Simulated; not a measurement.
# SnNiTh, PBE: a self-consistent calculation at fixed positions

Program: an electronic-structure code (development build), plane waves with its own PAW datasets. The cell is a crystal's, with a point defect. It was generated, and needn't be a real material.

## Input

Lengths are in Å, energies in eV and positions fractional. Keys for the starting density, mixing and convergence are left out.

```yaml
crystal:
  lattice:
    - [0.024939, 3.342342, 3.370299]
    - [3.319181, 0.033569, 3.361669]
    - [3.32825, 3.342781, 0.0245]
  atoms:
    - { symbol: Sn, position: [0.019785, 0.92608, 0.00027] }
    - { symbol: Ni, position: [0.255263, 0.299556, 0.291329] }
    - { symbol: Th, position: [0.730489, 0.773825, 0.765759] }
kpoints:
  mp_grid: { grid: [5, 5, 5], shift: [0.5, 0.0, 0.0] }
magnetization:
  spin_polarized: false
scf:
  occupations: { method: fermi_dirac }
  lower_state_search: "off"
hamiltonian:
  pseudopotentials: { kind: paw }
  xc: pbe
basis:
  ecutwfc: 420
```

## Result

- Free energy: -25096.1868 eV per cell, -8365.3956 eV per atom (its zero depends on the PAW datasets)
- Energy extrapolated to zero smearing: -25096.1703 eV per cell
- Valence electrons: 44
- k-points at the start of the run: 63
- Spin: not polarised

Electrons near each atom are the smooth valence density's integral over a sphere (radii in Å: Sn 1.40, Ni 1.38, Th 1.40). The spheres may overlap, only waves up to 11 Å⁻¹ are summed, and the values aren't ionic charges.

| Atom | Electrons |
|---|---|
| Sn 1 | 12.80 |
| Ni 2 | 17.48 |
| Th 3 | 8.67 |

Long-wave Fourier components of the smooth valence density, as the integral over the cell of the density times exp(-iG·r), in electrons:

| h k l | d, Å | Re | Im |
|---|---|---|---|
| 1 1 1 | 3.877 | 17.2 | 9.97 |
| 0 0 1 | 3.840 | 6.54 | -8.89 |
| 1 0 0 | 3.838 | 8.56 | -10.6 |
| 0 1 0 | 3.825 | 5.02 | -4.25 |
| 1 1 0 | 3.354 | -9.68 | 7.96 |
| 1 0 1 | 3.325 | -9.42 | 2.89 |
| 0 1 1 | 3.311 | -8.42 | 12.8 |
| 2 1 1 | 2.373 | 17.8 | -5.73 |
| 1 2 1 | 2.362 | 13.6 | -5.40 |
| 1 1 2 | 2.358 | 15.6 | -7.35 |
| 1 0 -1 | 2.351 | 19.8 | 2.32 |
| 0 1 -1 | 2.350 | 19.6 | 2.11 |
| 1 -1 0 | 2.334 | 18.5 | 0.30 |
| 2 2 1 | 2.028 | -4.45 | -1.71 |

This state isn't known to be the ground state. Spin polarisation was switched off, and a magnetic state may lie much lower.
